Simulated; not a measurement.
# Sr2In4Ge4, r2SCAN: a self-consistent calculation at fixed positions

Program: an electronic-structure code (development build), plane waves with its own PAW datasets. The cell is a known structure type with other elements put in, then strained and with its atoms displaced. It was generated, and needn't be a real material.

## Input

Lengths are in Å, energies in eV and positions fractional. Keys for the starting density, mixing and convergence are left out.

```yaml
crystal:
  lattice:
    - [2.090966, 3.633722, 0.00474]
    - [-1.994317, 3.577922, -0.098871]
    - [0.450733, -0.236421, 18.172925]
  atoms:
    - { symbol: Sr, position: [0.019509, 0.974915, 0.496549] }
    - { symbol: Sr, position: [0.996097, 0.047894, 0.002592] }
    - { symbol: In, position: [0.745566, 0.63995, 0.357913] }
    - { symbol: In, position: [0.349725, 0.29809, 0.84066] }
    - { symbol: In, position: [0.588201, 0.624307, 0.167066] }
    - { symbol: In, position: [0.219982, 0.229249, 0.67657] }
    - { symbol: Ge, position: [0.304518, 0.331636, 0.394816] }
    - { symbol: Ge, position: [0.72255, 0.57271, 0.889052] }
    - { symbol: Ge, position: [0.290113, 0.267134, 0.101909] }
    - { symbol: Ge, position: [0.673099, 0.671589, 0.611857] }
kpoints:
  mp_grid: { grid: [5, 5, 1], shift: [0.0, 0.5, 0.0] }
magnetization:
  spin_polarized: false
scf:
  occupations: { method: cold, width: 0.018 }
  lower_state_search: "off"
hamiltonian:
  pseudopotentials: { kind: paw }
  xc: r2scan
basis:
  ecutwfc: 500
```

## Result

- Free energy: -46766.9259 eV per cell, -4676.6926 eV per atom (its zero depends on the PAW datasets)
- Energy extrapolated to zero smearing: -46766.9260 eV per cell
- Valence electrons: 128
- k-points at the start of the run: 13
- Spin: not polarised

Electrons near each atom are the smooth valence density's integral over a sphere (radii in Å: Sr 1.40, In 1.40, Ge 1.40). The spheres may overlap, only waves up to 11 Å⁻¹ are summed, and the values aren't ionic charges.

| Atom | Electrons |
|---|---|
| Sr 1 | 8.15 |
| Sr 2 | 8.18 |
| In 3 | 11.82 |
| In 4 | 11.66 |
| In 5 | 11.47 |
| In 6 | 11.62 |
| Ge 7 | 13.50 |
| Ge 8 | 13.19 |
| Ge 9 | 13.14 |
| Ge 10 | 13.16 |

Long-wave Fourier components of the smooth valence density, as its integral over the cell times exp(-iG·r), in electrons:

| h k l | d, Å | Re | Im |
|---|---|---|---|
| 0 0 1 | 18.151 | -0.22 | 1.86 |
| 0 0 2 | 9.075 | 8.48 | 2.93 |
| 0 0 3 | 6.050 | -0.37 | -7.96 |
| 0 0 4 | 4.538 | -51.8 | 6.07 |
| 0 0 5 | 3.630 | 2.46 | -4.48 |
| 1 1 0 | 3.604 | -33.2 | -18.6 |
| 1 0 0 | 3.594 | -13.0 | -3.34 |
| 1 1 -1 | 3.553 | 1.14 | 2.26 |
| 1 0 1 | 3.547 | -4.95 | 1.13 |
| 1 1 1 | 3.517 | 9.89 | -5.96 |
| 0 1 0 | 3.509 | -23.2 | -10.6 |
| 1 0 -1 | 3.505 | -2.54 | -4.65 |
| 0 1 -1 | 3.482 | -5.55 | -11.5 |
| 0 1 1 | 3.409 | 1.68 | -6.21 |

This state isn't known to be the ground state.
